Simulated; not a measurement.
# S2Nb2F2, PBE: a self-consistent calculation at fixed positions

Program: an electronic-structure code (development build), plane waves with its own PAW datasets. The cell is a known structure type with other elements put in, then strained and with its atoms displaced. It was generated, and needn't be a real material.

## Input

Lengths are in Å, energies in eV and positions fractional. Keys for the starting density, mixing and convergence are left out.

```yaml
crystal:
  lattice:
    - [3.651867, 0.041973, -0.127248]
    - [0.041973, 3.421103, 0.05047]
    - [-0.222621, 0.088298, 6.122412]
  atoms:
    - { symbol: S, position: [0.238775, 0.242562, 0.65762] }
    - { symbol: S, position: [0.751624, 0.767994, 0.357293] }
    - { symbol: Nb, position: [0.24565, 0.26555, 0.231989] }
    - { symbol: Nb, position: [0.747096, 0.752449, 0.767193] }
    - { symbol: F, position: [0.753517, 0.259953, 0.997891] }
    - { symbol: F, position: [0.247602, 0.757585, 0.995814] }
kpoints:
  mp_grid: { grid: [5, 5, 3], shift: [0.0, 0.5, 0.5] }
magnetization:
  spin_polarized: false
scf:
  occupations: { method: fermi_dirac, width: 0.0756 }
  lower_state_search: "off"
hamiltonian:
  pseudopotentials: { kind: paw }
  xc: pbe
basis:
  ecutwfc: 420
```

## Result

- Free energy: -12526.7488 eV per cell, -2087.7915 eV per atom (its zero depends on the PAW datasets)
- Energy extrapolated to zero smearing: -12526.6966 eV per cell
- Valence electrons: 52
- k-points at the start of the run: 38
- Spin: not polarised

Electrons near each atom are the smooth valence density's integral over a sphere (radii in Å: S 1.32, Nb 1.40, F 0.96). The spheres may overlap, only waves up to 11 Å⁻¹ are summed, and the values aren't ionic charges.

| Atom | Electrons |
|---|---|
| S 1 | 5.60 |
| S 2 | 5.58 |
| Nb 3 | 11.34 |
| Nb 4 | 11.42 |
| F 5 | 6.79 |
| F 6 | 6.78 |

Long-wave Fourier components of the smooth valence density, as its integral over the cell times exp(-iG·r), in electrons:

| h k l | d, Å | Re | Im |
|---|---|---|---|
| 0 0 1 | 6.109 | 9.57 | 0.54 |
| 1 0 0 | 3.644 | 0.55 | 0.01 |
| 0 1 0 | 3.419 | -0.20 | 0.02 |
| 1 0 -1 | 3.233 | 9.69 | -0.09 |
| 0 0 2 | 3.054 | -4.46 | 0.51 |
| 1 0 1 | 3.035 | -9.13 | -0.41 |
| 0 1 1 | 3.023 | -9.66 | 0.42 |
| 0 1 -1 | 2.946 | 8.71 | -0.84 |
| 1 1 0 | 2.526 | -4.77 | -0.20 |
| 1 -1 0 | 2.462 | 4.27 | 0.56 |
| 1 0 -2 | 2.428 | 5.31 | 0.41 |
| 1 1 -1 | 2.357 | 9.33 | -0.59 |
| 1 -1 -1 | 2.342 | -10.5 | -0.47 |
| 0 1 2 | 2.313 | -4.66 | 0.44 |

This state isn't known to be the ground state.
